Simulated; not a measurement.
# Cl2K6, r2SCAN: a self-consistent calculation at fixed positions

Program: an electronic-structure code (development build), plane waves with its own PAW datasets. The cell is a known structure type with other elements put in, at an estimated volume. It was generated, and needn't be a real material.

## Input

Lengths are in Å, energies in eV and positions fractional. Keys for the starting density, mixing and convergence are left out.

```yaml
crystal:
  lattice:
    - [5.86972, 0.0, 0.0]
    - [-2.93486, 5.083331, 0.0]
    - [0.0, 0.0, 10.36866]
  atoms:
    - { symbol: Cl, position: [0.3333, 0.6667, 0.25] }
    - { symbol: Cl, position: [0.6666, 0.3333, 0.75] }
    - { symbol: K, position: [0.0, 0.0, 0.25] }
    - { symbol: K, position: [0.0, 0.0, 0.75] }
    - { symbol: K, position: [0.3333, 0.6667, 0.583] }
    - { symbol: K, position: [0.6666, 0.3333, 0.083] }
    - { symbol: K, position: [0.3333, 0.6667, 0.917] }
    - { symbol: K, position: [0.6667, 0.3334, 0.417] }
kpoints:
  mp_grid: { grid: [4, 4, 2], shift: [0.0, 0.0, 0.0] }
magnetization:
  spin_polarized: false
scf:
  occupations: { method: fermi_dirac }
  lower_state_search: "off"
hamiltonian:
  pseudopotentials: { kind: paw }
  xc: r2scan
basis:
  ecutwfc: 500
```

## Result

- Free energy: -11427.5230 eV per cell, -1428.4404 eV per atom (its zero depends on the PAW datasets)
- Energy extrapolated to zero smearing: -11427.4760 eV per cell
- Valence electrons: 68
- k-points at the start of the run: 20
- Spin: not polarised

Electrons near each atom are the smooth valence density's integral over a sphere (radii in Å: Cl 1.28, K 1.40). The spheres may overlap, only waves up to 11 Å⁻¹ are summed, and the values aren't ionic charges.

| Atom | Electrons |
|---|---|
| Cl 1 | 6.18 |
| Cl 2 | 6.18 |
| K 3 | 7.83 |
| K 4 | 7.83 |
| K 5 | 7.82 |
| K 6 | 7.82 |
| K 7 | 7.82 |
| K 8 | 7.82 |

Long-wave Fourier components of the smooth valence density, as its integral over the cell times exp(-iG·r), in electrons:

| h k l | d, Å | Re | Im |
|---|---|---|---|
| 0 0 2 | 5.184 | -10.7 | 0.00 |
| 0 1 0 | 5.083 | -5.21 | 0.00 |
| 1 0 0 | 5.083 | -5.22 | 0.00 |
| 1 -1 0 | 5.083 | -5.22 | -0.01 |
| 0 1 1 | 4.564 | -2.05 | 0.00 |
| 0 1 -1 | 4.564 | 2.06 | 0.00 |
| 1 0 1 | 4.564 | 2.05 | 0.00 |
| 1 0 -1 | 4.564 | -2.06 | 0.00 |
| 1 -1 1 | 4.564 | -2.05 | 0.00 |
| 1 -1 -1 | 4.564 | 2.05 | 0.00 |
| 0 1 2 | 3.630 | -12.7 | 0.00 |
| 0 1 -2 | 3.630 | -12.7 | 0.00 |
| 1 0 2 | 3.630 | -12.7 | 0.00 |
| 1 0 -2 | 3.630 | -12.7 | 0.00 |

This state isn't known to be the ground state.
